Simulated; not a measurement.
# DyRu2Si2, r2SCAN: a self-consistent calculation at fixed positions

Program: an electronic-structure code (development build), plane waves with its own PAW datasets. The cell is strained, with displaced atoms. It was generated, and needn't be a real material.

## Input

Lengths are in Å, energies in eV and positions fractional. Keys for the starting density, mixing and convergence are left out.

```yaml
crystal:
  lattice:
    - [0.033858, 4.265582, 0.065532]
    - [4.160153, 0.033858, 0.010937]
    - [2.084562, 2.075162, -4.639978]
  atoms:
    - { symbol: Dy, position: [0.002443, 0.021662, 0.994823] }
    - { symbol: Ru, position: [0.763916, 0.251834, 0.507205] }
    - { symbol: Ru, position: [0.254387, 0.745791, 0.497119] }
    - { symbol: Si, position: [0.354409, 0.348594, 0.284719] }
    - { symbol: Si, position: [0.65772, 0.640029, 0.705361] }
kpoints:
  mp_grid: { grid: [5, 5, 4], shift: [0.0, 0.5, 0.5] }
magnetization:
  spin_polarized: false
scf:
  occupations: { method: cold, width: 0.1929 }
hamiltonian:
  pseudopotentials: { kind: paw }
  xc: r2scan
basis:
  ecutwfc: 500
```

## Result

- Free energy: -23677.0908 eV per cell, -4735.4182 eV per atom (its zero depends on the PAW datasets)
- Energy extrapolated to zero smearing: -23677.0489 eV per cell
- Valence electrons: 60
- k-points at the start of the run: 50
- Spin: not polarised

Electrons near each atom are the smooth valence density's integral over a sphere (radii in Å: Dy 1.40, Ru 1.40, Si 1.40). The spheres may overlap, only waves up to 11 Å⁻¹ are summed, and the values aren't ionic charges.

| Atom | Electrons |
|---|---|
| Dy 1 | 17.81 |
| Ru 2 | 15.65 |
| Ru 3 | 15.63 |
| Si 4 | 4.05 |
| Si 5 | 4.16 |

Long-wave Fourier components of the smooth valence density, as its integral over the cell times exp(-iG·r), in electrons:

| h k l | d, Å | Re | Im |
|---|---|---|---|
| 0 0 1 | 4.676 | -11.0 | 0.84 |
| 1 0 0 | 3.926 | 13.3 | -0.18 |
| 1 0 1 | 3.835 | 10.8 | 0.38 |
| 0 1 0 | 3.808 | 11.8 | -2.08 |
| 0 1 1 | 3.794 | 13.4 | -1.68 |
| 1 1 1 | 3.001 | -4.66 | -0.17 |
| 1 -1 0 | 2.954 | -4.68 | 2.60 |
| 1 1 0 | 2.556 | 26.9 | -2.52 |
| 1 0 -1 | 2.555 | 12.3 | -0.61 |
| 1 -1 -1 | 2.518 | 26.6 | 0.18 |
| 0 1 -1 | 2.501 | 11.6 | -1.82 |
| 1 1 2 | 2.497 | 26.3 | -2.19 |
| 0 1 2 | 2.489 | 10.5 | -0.65 |
| 1 0 2 | 2.480 | 13.2 | 0.43 |

This state isn't known to be the ground state.
